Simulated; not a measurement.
# Se8Lu4Cd2, PBE: a self-consistent calculation at fixed positions

Program: an electronic-structure code (development build), plane waves with its own PAW datasets. The cell is a known structure type with other elements put in, then strained and with its atoms displaced. It was generated, and needn't be a real material.

## Input

Lengths are in Å, energies in eV and positions fractional. Keys for the starting density, mixing and convergence are left out.

```yaml
crystal:
  lattice:
    - [0.099541, 5.774003, 6.00487]
    - [5.833583, 0.097662, 6.006748]
    - [5.72944, 5.671739, 0.201805]
  atoms:
    - { symbol: Se, position: [0.363518, 0.37389, 0.393626] }
    - { symbol: Se, position: [0.387942, 0.860137, 0.874712] }
    - { symbol: Se, position: [0.351351, 0.379475, 0.881042] }
    - { symbol: Se, position: [0.869173, 0.395604, 0.881676] }
    - { symbol: Se, position: [0.870553, 0.375023, 0.370147] }
    - { symbol: Se, position: [0.865784, 0.86497, 0.877266] }
    - { symbol: Se, position: [0.386521, 0.868605, 0.38297] }
    - { symbol: Se, position: [0.861445, 0.871335, 0.384278] }
    - { symbol: Lu, position: [0.618359, 0.636958, 0.626108] }
    - { symbol: Lu, position: [0.12029, 0.623494, 0.631044] }
    - { symbol: Lu, position: [0.613059, 0.623991, 0.125517] }
    - { symbol: Lu, position: [0.629034, 0.122406, 0.642048] }
    - { symbol: Cd, position: [0.989202, 0.004238, 0.02607] }
    - { symbol: Cd, position: [0.272182, 0.250005, 0.248386] }
kpoints:
  mp_grid: { grid: [3, 3, 3], shift: [0.5, 0.0, 0.0] }
magnetization:
  spin_polarized: false
scf:
  occupations: { method: fermi_dirac, width: 0.0967 }
  lower_state_search: "off"
hamiltonian:
  pseudopotentials: { kind: paw }
  xc: pbe
basis:
  ecutwfc: 420
```

## Result

- Free energy: -119210.3551 eV per cell, -8515.0254 eV per atom (its zero depends on the PAW datasets)
- Energy extrapolated to zero smearing: -119210.3544 eV per cell
- Valence electrons: 268
- k-points at the start of the run: 14
- Spin: not polarised

Electrons near each atom are the smooth valence density's integral over a sphere (radii in Å: Se 1.40, Lu 1.40, Cd 1.40). The spheres may overlap, only waves up to 11 Å⁻¹ are summed, and the values aren't ionic charges.

| Atom | Electrons |
|---|---|
| Se 1 | 15.16 |
| Se 2 | 15.17 |
| Se 3 | 15.20 |
| Se 4 | 15.16 |
| Se 5 | 15.08 |
| Se 6 | 15.13 |
| Se 7 | 15.15 |
| Se 8 | 15.24 |
| Lu 9 | 22.79 |
| Lu 10 | 22.78 |
| Lu 11 | 22.81 |
| Lu 12 | 22.74 |
| Cd 13 | 18.82 |
| Cd 14 | 18.91 |

Long-wave Fourier components of the smooth valence density, as its integral over the cell times exp(-iG·r), in electrons:

| h k l | d, Å | Re | Im |
|---|---|---|---|
| 1 1 1 | 6.810 | -14.4 | -19.0 |
| 0 1 0 | 6.660 | -16.5 | 18.4 |
| 1 0 0 | 6.660 | -18.6 | 15.8 |
| 0 0 1 | 6.505 | -12.4 | 14.2 |
| 1 1 0 | 5.899 | -6.86 | 2.93 |
| 0 1 1 | 5.729 | -5.80 | -3.37 |
| 1 0 1 | 5.671 | 0.04 | 0.76 |
| 1 2 1 | 4.184 | 32.1 | 7.77 |
| 2 1 1 | 4.161 | 30.2 | -6.90 |
| 1 0 -1 | 4.040 | 30.8 | 1.89 |
| 1 -1 0 | 4.034 | 31.1 | 8.41 |
| 1 1 2 | 4.027 | 29.9 | -14.3 |
| 0 1 -1 | 4.020 | 31.1 | 1.12 |
| 2 2 1 | 3.605 | 34.2 | -46.5 |

This state isn't known to be the ground state.
